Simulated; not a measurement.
# Cu2Sc2O4, r2SCAN: a self-consistent calculation at fixed positions

Program: an electronic-structure code (development build), plane waves with its own PAW datasets. The cell matches entry 4000164 of the Crystallography Open Database, at 1.030 times its volume per atom.

## Input

Lengths are in Å, energies in eV and positions fractional. Keys for the starting density, mixing and convergence are left out.

```yaml
crystal:
  lattice:
    - [3.25912982, 0.0, 0.0]
    - [-1.62956491, 2.82249226, 0.0]
    - [0.0, 0.0, 11.52484853]
  atoms:
    - { symbol: Cu, position: [0.3333, 0.6667, 0.25] }
    - { symbol: Cu, position: [0.6666, 0.3333, 0.75] }
    - { symbol: Sc, position: [0.0, 0.0, 0.0] }
    - { symbol: Sc, position: [0.0, 0.0, 0.5] }
    - { symbol: O, position: [0.3333, 0.6667, 0.08969] }
    - { symbol: O, position: [0.6666, 0.3333, 0.58969] }
    - { symbol: O, position: [0.3333, 0.6667, 0.41031] }
    - { symbol: O, position: [0.6667, 0.3334, 0.91031] }
kpoints:
  mp_grid: { grid: [6, 6, 2], shift: [0.0, 0.0, 0.5] }
magnetization:
  spin_polarized: true
scf:
  occupations: { method: fermi_dirac }
hamiltonian:
  pseudopotentials: { kind: paw }
  xc: r2scan
basis:
  ecutwfc: 500
```

## Result

- Free energy: -19828.2771 eV per cell, -2478.5346 eV per atom (its zero depends on the PAW datasets)
- Energy extrapolated to zero smearing: -19828.2771 eV per cell
- Valence electrons: 84
- k-points at the start of the run: 36
- Spin: collinear, with every site's spin moment under 0.01 μB

Electrons near each atom are the smooth valence density's integral over a sphere (radii in Å: Cu 1.40, Sc 1.40, O 0.95). The spheres may overlap, only waves up to 11 Å⁻¹ are summed, and the values aren't ionic charges.

| Atom | Electrons |
|---|---|
| Cu 1 | 18.93 |
| Cu 2 | 18.93 |
| Sc 3 | 9.81 |
| Sc 4 | 9.81 |
| O 5 | 5.78 |
| O 6 | 5.78 |
| O 7 | 5.78 |
| O 8 | 5.78 |

Long-wave Fourier components of the smooth valence density, as its integral over the cell times exp(-iG·r), in electrons:

| h k l | d, Å | Re | Im |
|---|---|---|---|
| 0 0 2 | 5.762 | -7.19 | 0.00 |
| 0 0 4 | 2.881 | 29.7 | 0.00 |
| 0 1 0 | 2.822 | -11.0 | 0.00 |
| 1 0 0 | 2.822 | -11.0 | -0.01 |
| 1 -1 0 | 2.822 | -11.0 | -0.01 |
| 0 1 1 | 2.741 | 32.0 | 0.00 |
| 0 1 -1 | 2.741 | -32.0 | 0.00 |
| 1 0 1 | 2.741 | -32.0 | -0.01 |
| 1 0 -1 | 2.741 | 32.0 | 0.01 |
| 1 -1 1 | 2.741 | 32.0 | 0.01 |
| 1 -1 -1 | 2.741 | -32.0 | -0.01 |
| 0 1 2 | 2.535 | 20.7 | 0.00 |
| 0 1 -2 | 2.535 | 20.7 | 0.00 |
| 1 0 2 | 2.535 | 20.7 | 0.01 |

This state isn't known to be the ground state.
